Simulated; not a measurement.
# Ni6MnO8, a composed functional: a self-consistent calculation at fixed positions

Program: an electronic-structure code (development build), plane waves with its own PAW datasets. The cell matches entry 9013975 of the Crystallography Open Database, at 1.026 times its volume per atom.

## Input

Lengths are in Å, energies in eV and positions fractional. Keys for the starting density, mixing and convergence are left out.

```yaml
crystal:
  lattice:
    - [0.0, 4.19588631, 4.19588631]
    - [4.19588631, 0.0, 4.19588631]
    - [4.19588631, 4.19588631, 0.0]
  atoms:
    - { symbol: Ni, position: [0.5, 0.0, 0.0] }
    - { symbol: Ni, position: [0.5, 0.0, 0.5] }
    - { symbol: Ni, position: [0.0, 0.5, 0.5] }
    - { symbol: Ni, position: [0.0, 0.5, 0.0] }
    - { symbol: Ni, position: [0.5, 0.5, 0.0] }
    - { symbol: Ni, position: [0.0, 0.0, 0.5] }
    - { symbol: Mn, position: [0.0, 0.0, 0.0] }
    - { symbol: O, position: [0.25, 0.25, 0.25] }
    - { symbol: O, position: [0.75, 0.75, 0.75] }
    - { symbol: O, position: [0.769, 0.231, 0.231] }
    - { symbol: O, position: [0.231, 0.769, 0.231] }
    - { symbol: O, position: [0.231, 0.769, 0.769] }
    - { symbol: O, position: [0.769, 0.231, 0.769] }
    - { symbol: O, position: [0.231, 0.231, 0.769] }
    - { symbol: O, position: [0.769, 0.769, 0.231] }
kpoints:
  mp_grid: { grid: [4, 4, 4], shift: [0.0, 0.0, 0.0] }
magnetization:
  spin_polarized: false
scf:
  occupations: { method: methfessel_paxton, width: 0.0349 }
  lower_state_search: "off"
hamiltonian:
  pseudopotentials: { kind: paw }
  xc: { exchange: r2scan, correlation: pbesol }
basis:
  ecutwfc: 500
```

## Result

- Free energy: -43557.2373 eV per cell, -2903.8158 eV per atom (its zero depends on the PAW datasets)
- Energy extrapolated to zero smearing: -43557.2373 eV per cell
- Valence electrons: 171
- k-points at the start of the run: 8
- Spin: not polarised

Electrons near each atom are the smooth valence density's integral over a sphere (radii in Å: Ni 1.38, Mn 1.40, O 0.95). The spheres may overlap, only waves up to 11 Å⁻¹ are summed, and the values aren't ionic charges.

| Atom | Electrons |
|---|---|
| Ni 1 | 17.58 |
| Ni 2 | 17.58 |
| Ni 3 | 17.58 |
| Ni 4 | 17.58 |
| Ni 5 | 17.58 |
| Ni 6 | 17.58 |
| Mn 7 | 15.74 |
| O 8 | 5.70 |
| O 9 | 5.70 |
| O 10 | 5.68 |
| O 11 | 5.68 |
| O 12 | 5.68 |
| O 13 | 5.68 |
| O 14 | 5.68 |
| O 15 | 5.68 |

Long-wave Fourier components of the smooth valence density, as its integral over the cell times exp(-iG·r), in electrons:

| h k l | d, Å | Re | Im |
|---|---|---|---|
| 0 0 1 | 4.845 | 16.4 | 0.00 |
| 0 1 0 | 4.845 | 16.4 | 0.00 |
| 1 0 0 | 4.845 | 16.4 | 0.00 |
| 1 1 1 | 4.845 | 16.4 | 0.00 |
| 0 1 1 | 4.196 | -18.1 | 0.00 |
| 1 0 1 | 4.196 | -18.1 | 0.00 |
| 1 1 0 | 4.196 | -18.1 | 0.00 |
| 0 1 -1 | 2.967 | -16.1 | 0.00 |
| 1 0 -1 | 2.967 | -16.1 | 0.00 |
| 1 1 2 | 2.967 | -16.1 | 0.00 |
| 1 2 1 | 2.967 | -16.1 | 0.00 |
| 1 -1 0 | 2.967 | -16.1 | 0.00 |
| 2 1 1 | 2.967 | -16.1 | 0.00 |
| 0 1 2 | 2.530 | 8.32 | 0.00 |

This state isn't known to be the ground state.
